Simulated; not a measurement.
# Ta2Al6, PBE: a self-consistent calculation at fixed positions

Program: an electronic-structure code (development build), plane waves with its own PAW datasets. The cell is strained, with displaced atoms. It was generated, and needn't be a real material.

## Input

Lengths are in Å, energies in eV and positions fractional. Keys for the starting density, mixing and convergence are left out.

```yaml
crystal:
  lattice:
    - [-1.919178, 1.893944, 4.227262]
    - [3.817967, 0.002702, -0.010386]
    - [1.924582, 5.68277, -4.225254]
  atoms:
    - { symbol: Ta, position: [0.251542, 0.554678, 0.260031] }
    - { symbol: Ta, position: [0.711376, 0.456652, 0.751899] }
    - { symbol: Al, position: [0.995583, 0.002176, 0.983445] }
    - { symbol: Al, position: [0.46498, 0.016213, 0.489939] }
    - { symbol: Al, position: [0.132218, 0.236455, 0.634189] }
    - { symbol: Al, position: [0.619913, 0.242374, 0.098291] }
    - { symbol: Al, position: [0.397687, 0.729922, 0.874281] }
    - { symbol: Al, position: [0.883985, 0.80433, 0.36106] }
kpoints:
  mp_grid: { grid: [4, 5, 3], shift: [0.5, 0.5, 0.5] }
magnetization:
  spin_polarized: false
scf:
  occupations: { method: fermi_dirac, width: 0.0382 }
  lower_state_search: "off"
hamiltonian:
  pseudopotentials: { kind: paw }
  xc: pbe
basis:
  ecutwfc: 420
```

## Result

- Free energy: -23090.5587 eV per cell, -2886.3198 eV per atom (its zero depends on the PAW datasets)
- Energy extrapolated to zero smearing: -23090.5563 eV per cell
- Valence electrons: 44
- k-points at the start of the run: 30
- Spin: not polarised

Electrons near each atom are the smooth valence density's integral over a sphere (radii in Å: Ta 1.40, Al 1.40). The spheres may overlap, only waves up to 11 Å⁻¹ are summed, and the values aren't ionic charges.

| Atom | Electrons |
|---|---|
| Ta 1 | 11.42 |
| Ta 2 | 11.49 |
| Al 3 | 2.47 |
| Al 4 | 2.57 |
| Al 5 | 2.45 |
| Al 6 | 2.52 |
| Al 7 | 2.57 |
| Al 8 | 2.39 |

Long-wave Fourier components of the smooth valence density, as its integral over the cell times exp(-iG·r), in electrons:

| h k l | d, Å | Re | Im |
|---|---|---|---|
| 0 0 1 | 6.911 | -0.11 | 0.36 |
| 1 0 0 | 4.519 | -2.57 | -0.54 |
| 1 0 -1 | 4.221 | 15.1 | 3.54 |
| 1 -1 -1 | 3.486 | -13.4 | -2.79 |
| 0 1 0 | 3.472 | -12.7 | 0.35 |
| 1 0 1 | 3.457 | -13.7 | -0.84 |
| 0 0 2 | 3.456 | -13.6 | 1.58 |
| 1 -1 0 | 3.344 | -2.33 | -0.41 |
| 0 1 1 | 3.341 | 4.85 | -0.59 |
| 1 0 -2 | 3.084 | 0.84 | 0.19 |
| 1 -1 -2 | 2.924 | 2.92 | 0.27 |
| 0 1 -1 | 2.908 | -3.89 | 0.18 |
| 0 1 2 | 2.691 | 10.1 | -1.24 |
| 1 -1 1 | 2.687 | 10.6 | 1.47 |

This state isn't known to be the ground state.
